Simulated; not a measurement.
# NiFe2, PBE: a self-consistent calculation at fixed positions

Program: an electronic-structure code (development build), plane waves with its own PAW datasets. The cell is a known structure type with other elements put in, at an estimated volume. It was generated, and needn't be a real material.

## Input

Lengths are in Å, energies in eV and positions fractional. Keys for the starting density, mixing and convergence are left out.

```yaml
crystal:
  lattice:
    - [0.0, 2.58646725, 2.58646725]
    - [2.58646725, 0.0, 2.58646725]
    - [2.58646725, 2.58646725, 0.0]
  atoms:
    - { symbol: Ni, position: [0.0, 0.0, 0.0], spin: 2, spin_axis: [1.0, 0.0, 0.0] }
    - { symbol: Fe, position: [0.25, 0.25, 0.25], spin: 4, spin_axis: [1.0, 0.0, 0.0] }
    - { symbol: Fe, position: [0.75, 0.75, 0.75], spin: 4, spin_axis: [1.0, 0.0, 0.0] }
kpoints:
  mp_grid: { grid: [6, 6, 6], shift: [0.0, 0.0, 0.0] }
magnetization:
  noncollinear: true
  spin_orbit: false
  spin_spiral: { q: [0.0, 0.0, 0.0] }
scf:
  occupations: { method: fermi_dirac }
hamiltonian:
  pseudopotentials: { kind: paw }
  xc: pbe
basis:
  ecutwfc: 420
```

## Result

- Free energy: -14798.6583 eV per cell, -4932.8861 eV per atom (its zero depends on the PAW datasets)
- Energy extrapolated to zero smearing: -14798.6099 eV per cell
- Valence electrons: 50
- k-points at the start of the run: 16
- Spin: spinor wavefunctions

Electrons near each atom are the smooth valence density's integral over a sphere (radii in Å: Ni 1.38, Fe 1.40). The spheres may overlap, only waves up to 11 Å⁻¹ are summed, and the values aren't ionic charges. The spin moments are the program's own, under a smooth weight round each atom that overlaps its neighbours', so an atom can show some of a neighbour's spin and they needn't add up to the total. Each is in the spiral's frame at its atom.

| Atom | Electrons | Spin moment (x, y, z), μB |
|---|---|---|
| Ni 1 | 18.73 | 1.06, 0.00, 0.00 |
| Fe 2 | 16.20 | 2.52, 0.00, 0.00 |
| Fe 3 | 16.20 | 2.52, 0.00, 0.00 |

Long-wave Fourier components of the smooth valence density, as its integral over the cell times exp(-iG·r), in electrons:

| h k l | d, Å | Re | Im |
|---|---|---|---|
| 0 0 1 | 2.987 | 13.6 | 0.00 |
| 0 1 0 | 2.987 | 13.6 | 0.00 |
| 1 0 0 | 2.987 | 13.6 | 0.00 |
| 1 1 1 | 2.987 | 13.6 | 0.00 |
| 0 1 1 | 2.587 | -8.21 | 0.00 |
| 1 0 1 | 2.587 | -8.21 | 0.00 |
| 1 1 0 | 2.587 | -8.21 | 0.00 |
| 0 1 -1 | 1.829 | 24.9 | 0.00 |
| 1 0 -1 | 1.829 | 24.9 | 0.00 |
| 1 1 2 | 1.829 | 24.9 | 0.00 |
| 1 2 1 | 1.829 | 24.9 | 0.00 |
| 1 -1 0 | 1.829 | 24.9 | 0.00 |
| 2 1 1 | 1.829 | 24.9 | 0.00 |
| 0 1 2 | 1.560 | 8.05 | 0.00 |

This state isn't known to be the ground state.
